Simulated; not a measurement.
# I4Tl2Y2, a composed functional: a self-consistent calculation at fixed positions

Program: an electronic-structure code (development build), plane waves with its own PAW datasets. The cell is a known structure type with other elements put in, then strained and with its atoms displaced. It was generated, and needn't be a real material.

## Input

Lengths are in Å, energies in eV and positions fractional. Keys for the starting density, mixing and convergence are left out.

```yaml
crystal:
  lattice:
    - [-4.139876, 3.970736, 4.072547]
    - [3.93532, -3.933818, 3.809636]
    - [4.533462, 4.327404, -4.032352]
  atoms:
    - { symbol: I, position: [0.676258, 0.207946, 0.906068] }
    - { symbol: I, position: [0.201534, 0.330709, 0.494909] }
    - { symbol: I, position: [0.323655, 0.811566, 0.135882] }
    - { symbol: I, position: [0.841763, 0.69106, 0.499753] }
    - { symbol: Tl, position: [0.252608, 0.26054, 0.011534] }
    - { symbol: Tl, position: [0.770717, 0.752077, 0.998184] }
    - { symbol: "Y", position: [0.261543, 0.749054, 0.483528] }
    - { symbol: "Y", position: [0.747906, 0.254257, 0.501634] }
kpoints:
  mp_grid: { grid: [2, 2, 2], shift: [0, 0, 0] }
magnetization:
  spin_polarized: false
scf:
  occupations: { method: methfessel_paxton, width: 0.0391 }
hamiltonian:
  pseudopotentials: { kind: paw }
  xc: { preset: r2scan0, exx: 0.262 }
basis:
  ecutwfc: 500
```

## Result

The hybrid ran on the mesh above. Its free energy and density were then corrected to a 3×3×3 mesh, by adding the change that an r2SCAN run showed between the two meshes.

- Free energy: -60746.9990 eV per cell, -7593.3749 eV per atom (its zero depends on the PAW datasets)
- Valence electrons: 116
- k-points at the start of the run: 8
- Spin: not polarised

Electrons near each atom are the smooth valence density's integral over a sphere (radii in Å: I 1.40, Tl 1.40, Y 1.40). The spheres may overlap, only waves up to 11 Å⁻¹ are summed, and the values aren't ionic charges.

| Atom | Electrons |
|---|---|
| I 1 | 15.11 |
| I 2 | 15.20 |
| I 3 | 15.17 |
| I 4 | 15.21 |
| Tl 5 | 11.20 |
| Tl 6 | 11.21 |
| Y 7 | 8.93 |
| Y 8 | 8.86 |

Long-wave Fourier components of the smooth valence density, as its integral over the cell times exp(-iG·r), in electrons:

| h k l | d, Å | Re | Im |
|---|---|---|---|
| 0 0 1 | 6.203 | -3.16 | -4.92 |
| 1 0 -1 | 5.913 | -0.64 | 2.58 |
| 1 0 0 | 5.741 | -0.23 | -1.72 |
| 0 1 -1 | 5.665 | 1.12 | -1.82 |
| 1 -1 0 | 5.645 | -5.93 | -3.42 |
| 0 1 0 | 5.609 | -3.83 | 0.31 |
| 1 -1 -1 | 4.216 | -4.97 | -3.67 |
| 1 -1 1 | 4.135 | -0.09 | 1.26 |
| 1 1 -1 | 3.937 | 17.6 | -1.06 |
| 1 0 -2 | 3.562 | 28.1 | 3.64 |
| 0 1 -2 | 3.482 | -28.3 | -3.20 |
| 1 0 1 | 3.449 | -30.7 | 4.03 |
| 0 1 1 | 3.442 | 28.4 | -4.21 |
| 1 1 -2 | 3.369 | -8.32 | 8.00 |

This state isn't known to be the ground state.
